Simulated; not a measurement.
# ZrSrO3, r2SCAN: a self-consistent calculation at fixed positions

Program: an electronic-structure code (development build), plane waves with its own PAW datasets. The cell is a slab in vacuum. It was generated, and needn't be a real material.

## Input

Lengths are in Å, energies in eV and positions fractional. Keys for the starting density, mixing and convergence are left out.

```yaml
crystal:
  lattice:
    - [6.087024, 0.0, 0.0]
    - [-3.035854, 5.137445, 0.0]
    - [0.0, 0.0, 10.850375]
  atoms:
    - { symbol: Zr, position: [0.083141, 0.902691, 0.056805] }
    - { symbol: Sr, position: [0.739701, 0.229216, 0.160785] }
    - { symbol: O, position: [0.754812, 0.754012, 0.165573] }
    - { symbol: O, position: [0.250115, 0.764804, 0.166255] }
    - { symbol: O, position: [0.245791, 0.229298, 0.173753] }
kpoints:
  mp_grid: { grid: [4, 4, 1], shift: [0.5, 0.5, 0.0] }
magnetization:
  spin_polarized: false
scf:
  occupations: { method: fermi_dirac }
  lower_state_search: "off"
hamiltonian:
  pseudopotentials: { kind: paw }
  xc: r2scan
basis:
  ecutwfc: 500
```

## Result

- Free energy: -9455.6594 eV per cell, -1891.1319 eV per atom (its zero depends on the PAW datasets)
- Energy extrapolated to zero smearing: -9455.6533 eV per cell
- Valence electrons: 40
- k-points at the start of the run: 8
- Spin: not polarised

Electrons near each atom are the smooth valence density's integral over a sphere (radii in Å: Zr 1.40, Sr 1.40, O 0.95). The spheres may overlap, only waves up to 11 Å⁻¹ are summed, and the values aren't ionic charges.

| Atom | Electrons |
|---|---|
| Zr 1 | 10.27 |
| Sr 2 | 7.86 |
| O 3 | 5.50 |
| O 4 | 5.54 |
| O 5 | 5.48 |

Long-wave Fourier components of the smooth valence density, as its integral over the cell times exp(-iG·r), in electrons:

| h k l | d, Å | Re | Im |
|---|---|---|---|
| 0 0 1 | 10.850 | 24.0 | -27.6 |
| 0 0 2 | 5.425 | -5.26 | -27.6 |
| 1 0 0 | 5.240 | 7.46 | -3.27 |
| 1 -1 0 | 5.234 | 2.65 | -8.64 |
| 0 1 0 | 5.137 | 9.41 | 4.01 |
| 1 0 1 | 4.719 | 5.75 | -5.46 |
| 1 0 -1 | 4.719 | 7.56 | -0.42 |
| 1 -1 1 | 4.714 | -0.93 | -8.02 |
| 1 -1 -1 | 4.714 | 5.76 | -6.68 |
| 0 1 1 | 4.643 | 8.34 | -0.32 |
| 0 1 -1 | 4.643 | 6.51 | 8.44 |
| 1 0 2 | 3.769 | 3.31 | -6.37 |
| 1 0 -2 | 3.769 | 6.04 | 1.84 |
| 1 -1 2 | 3.767 | -2.97 | -5.54 |

This state isn't known to be the ground state.
